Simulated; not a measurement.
# Mg8Ca4, PBE: a self-consistent calculation at fixed positions

Program: an electronic-structure code (development build), plane waves with its own PAW datasets. The cell is strained, with displaced atoms. It was generated, and needn't be a real material.

## Input

Lengths are in Å, energies in eV and positions fractional. Keys for the starting density, mixing and convergence are left out.

```yaml
crystal:
  lattice:
    - [3.114881, 5.36258, 0.036986]
    - [-3.129468, 5.371002, -0.012058]
    - [0.07956, 0.023348, 10.103494]
  atoms:
    - { symbol: Mg, position: [0.963558, 0.999592, 0.992197] }
    - { symbol: Mg, position: [0.013432, 0.929116, 0.469584] }
    - { symbol: Mg, position: [0.891168, 0.828239, 0.244905] }
    - { symbol: Mg, position: [0.180492, 0.6791, 0.746158] }
    - { symbol: Mg, position: [0.29579, 0.784927, 0.235814] }
    - { symbol: Mg, position: [0.173296, 0.145272, 0.754056] }
    - { symbol: Mg, position: [0.803495, 0.354043, 0.266329] }
    - { symbol: Mg, position: [0.630437, 0.182336, 0.738689] }
    - { symbol: Ca, position: [0.303172, 0.348892, 0.028629] }
    - { symbol: Ca, position: [0.644362, 0.65223, 0.593651] }
    - { symbol: Ca, position: [0.336329, 0.347142, 0.428238] }
    - { symbol: Ca, position: [0.743404, 0.669802, 0.928483] }
kpoints:
  mp_grid: { grid: [4, 4, 2], shift: [0.5, 0.5, 0.5] }
magnetization:
  spin_polarized: false
scf:
  occupations: { method: fermi_dirac }
  lower_state_search: "off"
hamiltonian:
  pseudopotentials: { kind: paw }
  xc: pbe
basis:
  ecutwfc: 420
```

## Result

- Free energy: -22657.1087 eV per cell, -1888.0924 eV per atom (its zero depends on the PAW datasets)
- Energy extrapolated to zero smearing: -22656.9823 eV per cell
- Valence electrons: 120
- k-points at the start of the run: 16
- Spin: not polarised

Electrons near each atom are the smooth valence density's integral over a sphere (radii in Å: Mg 1.40, Ca 1.40). The spheres may overlap, only waves up to 11 Å⁻¹ are summed, and the values aren't ionic charges.

| Atom | Electrons |
|---|---|
| Mg 1 | 8.93 |
| Mg 2 | 8.96 |
| Mg 3 | 9.05 |
| Mg 4 | 8.94 |
| Mg 5 | 8.99 |
| Mg 6 | 8.90 |
| Mg 7 | 8.84 |
| Mg 8 | 8.89 |
| Ca 9 | 8.39 |
| Ca 10 | 8.38 |
| Ca 11 | 8.38 |
| Ca 12 | 8.42 |

Long-wave Fourier components of the smooth valence density, as its integral over the cell times exp(-iG·r), in electrons:

| h k l | d, Å | Re | Im |
|---|---|---|---|
| 0 0 1 | 10.102 | 1.11 | 2.22 |
| 0 1 0 | 5.404 | 4.89 | 6.66 |
| 1 0 0 | 5.391 | 14.3 | -2.78 |
| 1 1 0 | 5.367 | 15.8 | 11.1 |
| 0 0 2 | 5.051 | -14.8 | 4.84 |
| 1 0 1 | 4.788 | 8.10 | -5.57 |
| 0 1 -1 | 4.787 | -4.72 | -3.32 |
| 1 1 1 | 4.749 | -4.58 | -7.24 |
| 0 1 1 | 4.743 | 8.05 | 0.59 |
| 1 1 -1 | 4.730 | -6.24 | 9.36 |
| 1 0 -1 | 4.725 | 1.40 | 8.46 |
| 1 0 2 | 3.716 | 1.20 | 8.09 |
| 0 1 -2 | 3.711 | -4.44 | -2.90 |
| 1 1 2 | 3.687 | -13.3 | 3.90 |

This state isn't known to be the ground state.
